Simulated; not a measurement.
# Nb4Cd2Sn2, HSE06: a self-consistent calculation at fixed positions

Program: an electronic-structure code (development build), plane waves with its own PAW datasets. The cell is a known structure type with other elements put in, then strained and with its atoms displaced. It was generated, and needn't be a real material.

## Input

Lengths are in Å, energies in eV and positions fractional. Keys for the starting density, mixing and convergence are left out.

```yaml
crystal:
  lattice:
    - [4.848798, -0.081987, -0.002195]
    - [-2.495402, 4.429783, -0.016599]
    - [-0.004389, -0.040861, 9.836915]
  atoms:
    - { symbol: Nb, position: [0.32013, 0.647257, 0.580046] }
    - { symbol: Nb, position: [0.648505, 0.302352, 0.077907] }
    - { symbol: Nb, position: [0.318475, 0.644281, 0.926477] }
    - { symbol: Nb, position: [0.645033, 0.315555, 0.421655] }
    - { symbol: Cd, position: [0.956493, 0.977623, 0.246763] }
    - { symbol: Cd, position: [0.994372, 0.96287, 0.744298] }
    - { symbol: Sn, position: [0.334292, 0.677223, 0.245873] }
    - { symbol: Sn, position: [0.668239, 0.35182, 0.745963] }
kpoints:
  mp_grid: { grid: [3, 3, 1], shift: [0, 0, 0] }
magnetization:
  spin_polarized: false
scf:
  occupations: { method: fermi_dirac, width: 0.0209 }
hamiltonian:
  pseudopotentials: { kind: paw }
  xc: hse06
basis:
  ecutwfc: 420
```

## Result

The hybrid ran on the mesh above. Its free energy and density were then corrected to a 4×4×2 mesh, by adding the change that a PBE run showed between the two meshes.

- Free energy: -46782.8150 eV per cell, -5847.8519 eV per atom (its zero depends on the PAW datasets)
- Valence electrons: 120
- k-points at the start of the run: 5
- Spin: not polarised

Electrons near each atom are the smooth valence density's integral over a sphere (radii in Å: Nb 1.40, Cd 1.40, Sn 1.40). The spheres may overlap, only waves up to 11 Å⁻¹ are summed, and the values aren't ionic charges.

| Atom | Electrons |
|---|---|
| Nb 1 | 10.90 |
| Nb 2 | 10.90 |
| Nb 3 | 10.90 |
| Nb 4 | 10.88 |
| Cd 5 | 18.74 |
| Cd 6 | 18.72 |
| Sn 7 | 12.24 |
| Sn 8 | 12.23 |

Long-wave Fourier components of the smooth valence density, as its integral over the cell times exp(-iG·r), in electrons:

| h k l | d, Å | Re | Im |
|---|---|---|---|
| 0 0 1 | 9.837 | -0.03 | -0.19 |
| 0 0 2 | 4.918 | -33.7 | -3.49 |
| 0 1 0 | 4.387 | 3.08 | 4.48 |
| 1 -1 0 | 4.303 | 3.86 | -1.20 |
| 1 0 0 | 4.184 | 2.75 | 3.00 |
| 0 1 -1 | 4.019 | -1.33 | 3.96 |
| 0 1 1 | 3.994 | 1.69 | -3.65 |
| 1 -1 1 | 3.947 | 7.51 | 3.03 |
| 1 -1 -1 | 3.938 | -9.47 | -0.67 |
| 1 0 -1 | 3.857 | -0.28 | -2.65 |
| 1 0 1 | 3.844 | 0.02 | 1.76 |
| 0 1 -2 | 3.287 | -27.3 | -5.62 |
| 0 0 3 | 3.279 | 1.62 | 0.01 |
| 0 1 2 | 3.260 | -26.1 | -8.49 |

This state isn't known to be the ground state.
